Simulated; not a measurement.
# Co3N2, r2SCAN: a self-consistent calculation at fixed positions

Program: an electronic-structure code (development build), plane waves with its own PAW datasets. The cell is a crystal's, with a point defect. It was generated, and needn't be a real material.

## Input

Lengths are in Å, energies in eV and positions fractional. Keys for the starting density, mixing and convergence are left out.

```yaml
crystal:
  lattice:
    - [2.80364, -0.002726, -0.007692]
    - [-0.004399, 4.509564, -0.013438]
    - [-0.011711, -0.012675, 4.268668]
  atoms:
    - { symbol: Co, position: [0.020015, 0.283367, 0.247084] }
    - { symbol: Co, position: [0.527697, 0.17499, 0.76996] }
    - { symbol: Co, position: [0.03191, 0.669757, 0.717979] }
    - { symbol: "N", position: [0.035009, 0.96321, 0.968444] }
    - { symbol: "N", position: [0.503422, 0.482002, 0.503601] }
kpoints:
  mp_grid: { grid: [6, 4, 4], shift: [0.5, 0.0, 0.0] }
magnetization:
  spin_polarized: false
scf:
  occupations: { method: fermi_dirac }
  lower_state_search: "off"
hamiltonian:
  pseudopotentials: { kind: paw }
  xc: r2scan
basis:
  ecutwfc: 500
```

## Result

- Free energy: -16162.4991 eV per cell, -3232.4998 eV per atom (its zero depends on the PAW datasets)
- Energy extrapolated to zero smearing: -16162.4371 eV per cell
- Valence electrons: 61
- k-points at the start of the run: 48
- Spin: not polarised

Electrons near each atom are the smooth valence density's integral over a sphere (radii in Å: Co 1.39, N 1.02). The spheres may overlap, only waves up to 11 Å⁻¹ are summed, and the values aren't ionic charges.

| Atom | Electrons |
|---|---|
| Co 1 | 17.17 |
| Co 2 | 17.70 |
| Co 3 | 17.82 |
| N 4 | 5.09 |
| N 5 | 5.07 |

Long-wave Fourier components of the smooth valence density, as its integral over the cell times exp(-iG·r), in electrons:

| h k l | d, Å | Re | Im |
|---|---|---|---|
| 0 1 0 | 4.510 | -3.54 | -14.0 |
| 0 0 1 | 4.269 | -0.83 | 14.8 |
| 0 1 -1 | 3.109 | 20.7 | -5.68 |
| 0 1 1 | 3.091 | -3.79 | 0.15 |
| 1 0 0 | 2.804 | 11.9 | -2.47 |
| 1 -1 0 | 2.383 | -9.58 | -7.69 |
| 1 1 0 | 2.379 | -4.78 | 10.9 |
| 1 0 -1 | 2.349 | 2.83 | 10.5 |
| 1 0 1 | 2.337 | 0.83 | -10.4 |
| 0 2 0 | 2.255 | -16.9 | -11.5 |
| 0 0 2 | 2.134 | -24.8 | -1.03 |
| 1 1 -1 | 2.085 | 28.2 | 1.00 |
| 1 -1 -1 | 2.082 | -25.1 | 11.0 |
| 1 -1 1 | 2.079 | 25.6 | -10.9 |

This state isn't known to be the ground state.
